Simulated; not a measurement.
# V2F4, PBE +U: a self-consistent calculation at fixed positions

Program: an electronic-structure code (development build), plane waves with its own PAW datasets. The cell is a known structure type with other elements put in, at an estimated volume. It was generated, and needn't be a real material.

## Input

Lengths are in Å, energies in eV and positions fractional. Keys for the starting density, mixing and convergence are left out.

```yaml
crystal:
  lattice:
    - [5.02092999, 0.0, 0.0]
    - [0.0, 5.02092999, 0.0]
    - [0.0, 0.0, 3.30051675]
  atoms:
    - { symbol: V, position: [0.0, 0.0, 0.0], spin: 3.0 }
    - { symbol: V, position: [0.5, 0.5, 0.5], spin: -3.0 }
    - { symbol: F, position: [0.304, 0.304, 0.0] }
    - { symbol: F, position: [0.696, 0.696, 0.0] }
    - { symbol: F, position: [0.804, 0.196, 0.5] }
    - { symbol: F, position: [0.196, 0.804, 0.5] }
kpoints:
  mp_grid: { grid: [4, 4, 5], shift: [0.5, 0.5, 0.0] }
magnetization:
  spin_polarized: true
scf:
  occupations: { method: fermi_dirac }
hamiltonian:
  pseudopotentials: { kind: paw }
  xc: pbe
  hubbard:
    projectors: all-electron-ortho-atomic
    sites: [{ species: V, l: d, u_eff: 6.45 }]
basis:
  ecutwfc: 420
```

## Result

- Free energy: -9059.0414 eV per cell, -1509.8402 eV per atom (its zero depends on the PAW datasets)
- Energy extrapolated to zero smearing: -9059.0414 eV per cell
- Valence electrons: 54
- k-points at the start of the run: 18
- Spin: collinear
- Total spin moment of the cell: about 0.0 μB

Electrons near each atom are the smooth valence density's integral over a sphere (radii in Å: V 1.40, F 0.96). The spheres may overlap, only waves up to 11 Å⁻¹ are summed, and the values aren't ionic charges. The spin moments are the program's own, from other spheres that don't overlap.

| Atom | Electrons | Spin moment, μB |
|---|---|---|
| V 1 | 11.87 | 2.35 |
| V 2 | 11.87 | -2.35 |
| F 3 | 6.74 | 0.00 |
| F 4 | 6.74 | 0.00 |
| F 5 | 6.74 | 0.00 |
| F 6 | 6.74 | 0.00 |

Long-wave Fourier components of the smooth valence density, as its integral over the cell times exp(-iG·r), in electrons:

| h k l | d, Å | Re | Im |
|---|---|---|---|
| 1 1 0 | 3.550 | 20.9 | 0.00 |
| 1 -1 0 | 3.550 | 20.9 | 0.00 |
| 0 1 1 | 2.758 | 8.73 | 0.00 |
| 0 1 -1 | 2.758 | 8.73 | 0.00 |
| 1 0 1 | 2.758 | 8.73 | 0.00 |
| 1 0 -1 | 2.758 | 8.73 | 0.00 |
| 0 2 0 | 2.510 | -0.64 | 0.00 |
| 2 0 0 | 2.510 | -0.64 | 0.00 |
| 1 1 1 | 2.417 | -17.0 | 0.00 |
| 1 1 -1 | 2.417 | -17.0 | 0.00 |
| 1 -1 1 | 2.417 | 17.0 | 0.00 |
| 1 -1 -1 | 2.417 | 17.0 | 0.00 |
| 1 2 0 | 2.245 | 10.6 | 0.00 |
| 1 -2 0 | 2.245 | -10.6 | 0.00 |

This state isn't known to be the ground state.
